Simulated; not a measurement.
# Tm2Ti2N2, HSE06: a self-consistent calculation at fixed positions

Program: an electronic-structure code (development build), plane waves with its own PAW datasets. The cell is a known structure type with other elements put in, at an estimated volume. It was generated, and needn't be a real material.

## Input

Lengths are in Å, energies in eV and positions fractional. Keys for the starting density, mixing and convergence are left out.

```yaml
crystal:
  lattice:
    - [3.318586, 0.0, 0.0]
    - [0.0, 3.318586, 0.0]
    - [0.0, 0.0, 8.401484]
  atoms:
    - { symbol: Tm, position: [0.0, 0.5, 0.9] }
    - { symbol: Tm, position: [0.5, 0.0, 0.1] }
    - { symbol: Ti, position: [0.0, 0.5, 0.335] }
    - { symbol: Ti, position: [0.5, 0.0, 0.665] }
    - { symbol: "N", position: [0.0, 0.5, 0.617] }
    - { symbol: "N", position: [0.5, 0.0, 0.383] }
kpoints:
  mp_grid: { grid: [4, 4, 1], shift: [0, 0, 0] }
magnetization:
  spin_polarized: false
scf:
  occupations: { method: fermi_dirac }
hamiltonian:
  pseudopotentials: { kind: paw }
  xc: hse06
basis:
  ecutwfc: 420
```

## Result

The hybrid ran on the mesh above. Its free energy and density were then corrected to a 5×5×2 mesh, by adding the change that a PBE run showed between the two meshes.

- Free energy: -31584.1837 eV per cell, -5264.0306 eV per atom (its zero depends on the PAW datasets)
- Valence electrons: 80
- Spin: not polarised

Electrons near each atom are the smooth valence density's integral over a sphere (radii in Å: Tm 1.40, Ti 1.40, N 1.02). The spheres may overlap, only waves up to 11 Å⁻¹ are summed, and the values aren't ionic charges.

| Atom | Electrons |
|---|---|
| Tm 1 | 21.16 |
| Tm 2 | 21.16 |
| Ti 3 | 10.63 |
| Ti 4 | 10.63 |
| N 5 | 4.71 |
| N 6 | 4.71 |

Long-wave Fourier components of the smooth valence density, as its integral over the cell times exp(-iG·r), in electrons:

| h k l | d, Å | Re | Im |
|---|---|---|---|
| 0 0 1 | 8.402 | 16.6 | 0.00 |
| 0 0 2 | 4.201 | 3.59 | 0.00 |
| 0 1 1 | 3.087 | 0.00 | -10.7 |
| 0 1 -1 | 3.087 | 0.00 | 10.7 |
| 1 0 1 | 3.087 | 0.00 | 10.8 |
| 1 0 -1 | 3.087 | 0.00 | -10.8 |
| 0 0 3 | 2.800 | 7.69 | 0.00 |
| 0 1 2 | 2.604 | 0.00 | -32.2 |
| 0 1 -2 | 2.604 | 0.00 | 32.2 |
| 1 0 2 | 2.604 | 0.00 | 32.2 |
| 1 0 -2 | 2.604 | 0.00 | -32.2 |
| 1 1 0 | 2.347 | -43.3 | 0.00 |
| 1 -1 0 | 2.347 | -43.3 | 0.00 |
| 1 1 1 | 2.260 | -11.6 | 0.00 |

A later search on this cell and these settings reached a state 156 meV per atom lower, so the state above isn't the ground state.
